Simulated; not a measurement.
# As2Y2O6, PBE: a self-consistent calculation at fixed positions

Program: an electronic-structure code (development build), plane waves with its own PAW datasets. The cell is a known structure type with other elements put in, then strained and with its atoms displaced. It was generated, and needn't be a real material.

## Input

Lengths are in Å, energies in eV and positions fractional. Keys for the starting density, mixing and convergence are left out.

```yaml
crystal:
  lattice:
    - [2.431041, 4.375853, -0.058575]
    - [-2.608484, 4.4783, 0.053996]
    - [-0.051754, -2.953989, 5.072259]
  atoms:
    - { symbol: As, position: [0.340373, 0.350637, 0.021726] }
    - { symbol: As, position: [0.661173, 0.664904, 0.982199] }
    - { symbol: "Y", position: [0.14378, 0.112017, 0.415246] }
    - { symbol: "Y", position: [0.862891, 0.849636, 0.577217] }
    - { symbol: O, position: [0.299, 0.55907, 0.795355] }
    - { symbol: O, position: [0.928449, 0.297308, 0.778529] }
    - { symbol: O, position: [0.563407, 0.925465, 0.78728] }
    - { symbol: O, position: [0.705919, 0.443681, 0.214214] }
    - { symbol: O, position: [0.052847, 0.709427, 0.204989] }
    - { symbol: O, position: [0.459528, 0.061564, 0.2219] }
kpoints:
  mp_grid: { grid: [5, 4, 4], shift: [0.5, 0.5, 0.0] }
magnetization:
  spin_polarized: false
scf:
  occupations: { method: fermi_dirac }
  lower_state_search: "off"
hamiltonian:
  pseudopotentials: { kind: paw }
  xc: pbe
basis:
  ecutwfc: 420
```

## Result

- Free energy: -20814.1868 eV per cell, -2081.4187 eV per atom (its zero depends on the PAW datasets)
- Energy extrapolated to zero smearing: -20814.1743 eV per cell
- Valence electrons: 88
- k-points at the start of the run: 40
- Spin: not polarised

Electrons near each atom are the smooth valence density's integral over a sphere (radii in Å: As 1.40, Y 1.40, O 0.95). The spheres may overlap, only waves up to 11 Å⁻¹ are summed, and the values aren't ionic charges.

| Atom | Electrons |
|---|---|
| As 1 | 15.23 |
| As 2 | 15.49 |
| Y 3 | 9.32 |
| Y 4 | 9.34 |
| O 5 | 5.87 |
| O 6 | 5.79 |
| O 7 | 5.82 |
| O 8 | 5.85 |
| O 9 | 5.88 |
| O 10 | 5.80 |

Long-wave Fourier components of the smooth valence density, as its integral over the cell times exp(-iG·r), in electrons:

| h k l | d, Å | Re | Im |
|---|---|---|---|
| 0 0 1 | 5.067 | 18.3 | -0.63 |
| 0 1 0 | 4.317 | -6.32 | 2.31 |
| 1 1 -1 | 4.251 | -7.02 | 1.34 |
| 1 0 0 | 4.097 | -6.71 | 1.22 |
| 1 1 0 | 3.820 | -13.9 | 0.50 |
| 1 0 -1 | 3.807 | -15.0 | -0.19 |
| 0 1 -1 | 3.780 | -16.1 | 1.23 |
| 0 1 1 | 2.946 | -21.9 | -0.27 |
| 1 1 -2 | 2.886 | -19.7 | 0.32 |
| 1 0 1 | 2.794 | -19.5 | 0.11 |
| 1 2 -1 | 2.591 | 14.7 | 0.00 |
| 0 0 2 | 2.534 | 0.30 | -0.10 |
| 1 0 -2 | 2.529 | -7.35 | 0.13 |
| 1 -1 0 | 2.516 | 14.8 | -0.20 |

This state isn't known to be the ground state.
